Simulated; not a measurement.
# Zn2Cl4Br, PBEsol: a self-consistent calculation at fixed positions

Program: an electronic-structure code (development build), plane waves with its own PAW datasets. The cell is a crystal's, with a point defect. It was generated, and needn't be a real material.

## Input

Lengths are in Å, energies in eV and positions fractional. Keys for the starting density, mixing and convergence are left out.

```yaml
crystal:
  lattice:
    - [4.086544, 0.00071, 0.005464]
    - [0.00071, 4.098633, -0.006745]
    - [0.015758, -0.019452, 11.772967]
  atoms:
    - { symbol: Zn, position: [0.045151, 0.021202, 0.983225] }
    - { symbol: Zn, position: [0.455504, 0.450981, 0.489363] }
    - { symbol: Cl, position: [0.966093, 0.516733, 0.122081] }
    - { symbol: Cl, position: [0.966739, 0.464342, 0.615792] }
    - { symbol: Cl, position: [0.519204, 0.996186, 0.354661] }
    - { symbol: Cl, position: [0.496794, 0.013837, 0.882043] }
    - { symbol: Br, position: [0.51454, 0.538616, 0.23246] }
kpoints:
  mp_grid: { grid: [5, 5, 2], shift: [0.5, 0.5, 0.5] }
magnetization:
  spin_polarized: false
scf:
  occupations: { method: fermi_dirac }
  lower_state_search: "off"
hamiltonian:
  pseudopotentials: { kind: paw }
  xc: pbesol
basis:
  ecutwfc: 420
```

## Result

- Free energy: -13542.1924 eV per cell, -1934.5989 eV per atom (its zero depends on the PAW datasets)
- Energy extrapolated to zero smearing: -13542.1493 eV per cell
- Valence electrons: 59
- k-points at the start of the run: 25
- Spin: not polarised

Electrons near each atom are the smooth valence density's integral over a sphere (radii in Å: Zn 1.40, Cl 1.28, Br 1.40). The spheres may overlap, only waves up to 11 Å⁻¹ are summed, and the values aren't ionic charges.

| Atom | Electrons |
|---|---|
| Zn 1 | 11.03 |
| Zn 2 | 10.88 |
| Cl 3 | 6.23 |
| Cl 4 | 6.12 |
| Cl 5 | 6.23 |
| Cl 6 | 6.19 |
| Br 7 | 6.27 |

Long-wave Fourier components of the smooth valence density, as its integral over the cell times exp(-iG·r), in electrons:

| h k l | d, Å | Re | Im |
|---|---|---|---|
| 0 0 1 | 11.773 | 1.29 | -7.04 |
| 0 0 2 | 5.886 | 15.4 | 2.25 |
| 0 1 0 | 4.099 | -3.63 | -4.05 |
| 1 0 0 | 4.087 | -4.49 | -2.44 |
| 0 0 3 | 3.924 | -0.46 | 7.14 |
| 0 1 -1 | 3.875 | 16.1 | -2.57 |
| 0 1 1 | 3.867 | 20.5 | 7.53 |
| 1 0 1 | 3.864 | 17.5 | 5.50 |
| 1 0 -1 | 3.857 | 15.5 | -6.43 |
| 0 1 -2 | 3.369 | 1.56 | -21.9 |
| 1 0 2 | 3.361 | 6.61 | -19.5 |
| 0 1 2 | 3.358 | 2.76 | 12.3 |
| 1 0 -2 | 3.353 | 2.22 | 9.24 |
| 0 0 4 | 2.943 | 5.16 | 4.73 |

This state isn't known to be the ground state.
